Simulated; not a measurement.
# In4Ca2Cl4, a composed functional: a self-consistent calculation at fixed positions

Program: an electronic-structure code (development build), plane waves with its own PAW datasets. The cell is a known structure type with other elements put in, at an estimated volume. It was generated, and needn't be a real material.

## Input

Lengths are in Å, energies in eV and positions fractional. Keys for the starting density, mixing and convergence are left out.

```yaml
crystal:
  lattice:
    - [2.155094, 3.732729, 0.0]
    - [-2.155094, 3.732729, 0.0]
    - [0.0, 0.0, 18.487399]
  atoms:
    - { symbol: In, position: [0.33333, 0.33334, 0.1736] }
    - { symbol: In, position: [0.66667, 0.66666, 0.6736] }
    - { symbol: In, position: [0.33333, 0.33334, 0.3264] }
    - { symbol: In, position: [0.66667, 0.66666, 0.8264] }
    - { symbol: Ca, position: [0.0, 0.0, 0.0] }
    - { symbol: Ca, position: [0.0, 0.0, 0.5] }
    - { symbol: Cl, position: [0.33333, 0.33334, 0.60916] }
    - { symbol: Cl, position: [0.66667, 0.66666, 0.10916] }
    - { symbol: Cl, position: [0.33333, 0.33334, 0.89084] }
    - { symbol: Cl, position: [0.66667, 0.66666, 0.39084] }
kpoints:
  mp_grid: { grid: [5, 5, 1], shift: [0.0, 0.0, 0.0] }
magnetization:
  spin_polarized: false
scf:
  occupations: { method: fermi_dirac }
  lower_state_search: "off"
hamiltonian:
  pseudopotentials: { kind: paw }
  xc: { exchange: { rpbe: 0.78, slater: 0.22 }, correlation: pbesol }
basis:
  ecutwfc: 420
```

## Result

- Free energy: -30198.7903 eV per cell, -3019.8790 eV per atom (its zero depends on the PAW datasets)
- Energy extrapolated to zero smearing: -30198.6969 eV per cell
- Valence electrons: 100
- k-points at the start of the run: 5
- Spin: not polarised

Electrons near each atom are the smooth valence density's integral over a sphere (radii in Å: In 1.40, Ca 1.40, Cl 1.28). The spheres may overlap, only waves up to 11 Å⁻¹ are summed, and the values aren't ionic charges.

| Atom | Electrons |
|---|---|
| In 1 | 11.42 |
| In 2 | 11.42 |
| In 3 | 11.42 |
| In 4 | 11.42 |
| Ca 5 | 8.29 |
| Ca 6 | 8.29 |
| Cl 7 | 6.22 |
| Cl 8 | 6.22 |
| Cl 9 | 6.22 |
| Cl 10 | 6.22 |

Long-wave Fourier components of the smooth valence density, as its integral over the cell times exp(-iG·r), in electrons:

| h k l | d, Å | Re | Im |
|---|---|---|---|
| 0 0 2 | 9.244 | -4.51 | 0.00 |
| 0 0 4 | 4.622 | -18.3 | 0.00 |
| 0 1 0 | 3.733 | -13.9 | 0.00 |
| 1 0 0 | 3.733 | -13.9 | 0.00 |
| 1 1 0 | 3.733 | -13.9 | 0.00 |
| 1 1 1 | 3.659 | 17.5 | 0.00 |
| 1 1 -1 | 3.659 | -17.5 | 0.00 |
| 0 1 1 | 3.659 | -17.5 | 0.00 |
| 0 1 -1 | 3.659 | 17.5 | 0.00 |
| 1 0 1 | 3.659 | -17.5 | 0.00 |
| 1 0 -1 | 3.659 | 17.5 | 0.00 |
| 1 1 2 | 3.461 | 20.3 | 0.00 |
| 1 1 -2 | 3.461 | 20.3 | 0.00 |
| 0 1 2 | 3.461 | 20.3 | 0.00 |

This state isn't known to be the ground state.
